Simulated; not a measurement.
# F2C2O6, r2SCAN: a self-consistent calculation at fixed positions

Program: an electronic-structure code (development build), plane waves with its own PAW datasets. The cell is disordered. It was generated, and needn't be a real material.

## Input

Lengths are in Å, energies in eV and positions fractional. Keys for the starting density, mixing and convergence are left out.

```yaml
crystal:
  lattice:
    - [4.782205, -0.637841, -0.520906]
    - [-0.146734, 3.611907, -0.049373]
    - [-0.573157, -0.027437, 5.48695]
  atoms:
    - { symbol: F, position: [0.573672, 0.441329, 0.128831] }
    - { symbol: F, position: [0.837191, 0.529732, 0.898991] }
    - { symbol: C, position: [0.886997, 0.842191, 0.581523] }
    - { symbol: C, position: [0.588572, 0.282003, 0.509449] }
    - { symbol: O, position: [0.634332, 0.983151, 0.852602] }
    - { symbol: O, position: [0.180748, 0.494521, 0.44408] }
    - { symbol: O, position: [0.239376, 0.637238, 0.828137] }
    - { symbol: O, position: [0.394936, 0.887394, 0.193987] }
    - { symbol: O, position: [0.086701, 0.111176, 0.944854] }
    - { symbol: O, position: [0.854367, 0.086516, 0.225323] }
kpoints:
  mp_grid: { grid: [4, 5, 4], shift: [0.5, 0.5, 0.5] }
magnetization:
  spin_polarized: false
scf:
  occupations: { method: fermi_dirac }
  lower_state_search: "off"
hamiltonian:
  pseudopotentials: { kind: paw }
  xc: r2scan
basis:
  ecutwfc: 500
```

## Result

- Free energy: -5486.4712 eV per cell, -548.6471 eV per atom (its zero depends on the PAW datasets)
- Energy extrapolated to zero smearing: -5486.3405 eV per cell
- Valence electrons: 58
- k-points at the start of the run: 40
- Spin: not polarised

Electrons near each atom are the smooth valence density's integral over a sphere (radii in Å: F 0.96, C 1.06, O 0.95). The spheres may overlap, only waves up to 11 Å⁻¹ are summed, and the values aren't ionic charges.

| Atom | Electrons |
|---|---|
| F 1 | 6.50 |
| F 2 | 6.53 |
| C 3 | 2.84 |
| C 4 | 2.83 |
| O 5 | 5.18 |
| O 6 | 5.16 |
| O 7 | 5.14 |
| O 8 | 5.13 |
| O 9 | 5.14 |
| O 10 | 5.15 |

Long-wave Fourier components of the smooth valence density, as its integral over the cell times exp(-iG·r), in electrons:

| h k l | d, Å | Re | Im |
|---|---|---|---|
| 0 0 1 | 5.388 | 12.2 | -0.53 |
| 1 0 0 | 4.671 | -0.02 | 3.84 |
| 1 0 -1 | 3.976 | -1.10 | -1.22 |
| 0 1 0 | 3.558 | -2.29 | 0.17 |
| 1 0 1 | 3.206 | -1.56 | 9.36 |
| 1 -1 0 | 3.107 | -4.16 | 3.52 |
| 0 1 -1 | 3.042 | 6.24 | 1.98 |
| 0 1 1 | 2.901 | -2.82 | -2.09 |
| 1 -1 -1 | 2.813 | 0.17 | -1.30 |
| 0 0 2 | 2.694 | -0.14 | 6.40 |
| 1 1 0 | 2.616 | 4.59 | 1.39 |
| 1 0 -2 | 2.586 | 2.02 | -9.39 |
| 1 -1 1 | 2.585 | 1.87 | -5.72 |
| 1 1 -1 | 2.515 | 5.36 | -3.25 |

This state isn't known to be the ground state.
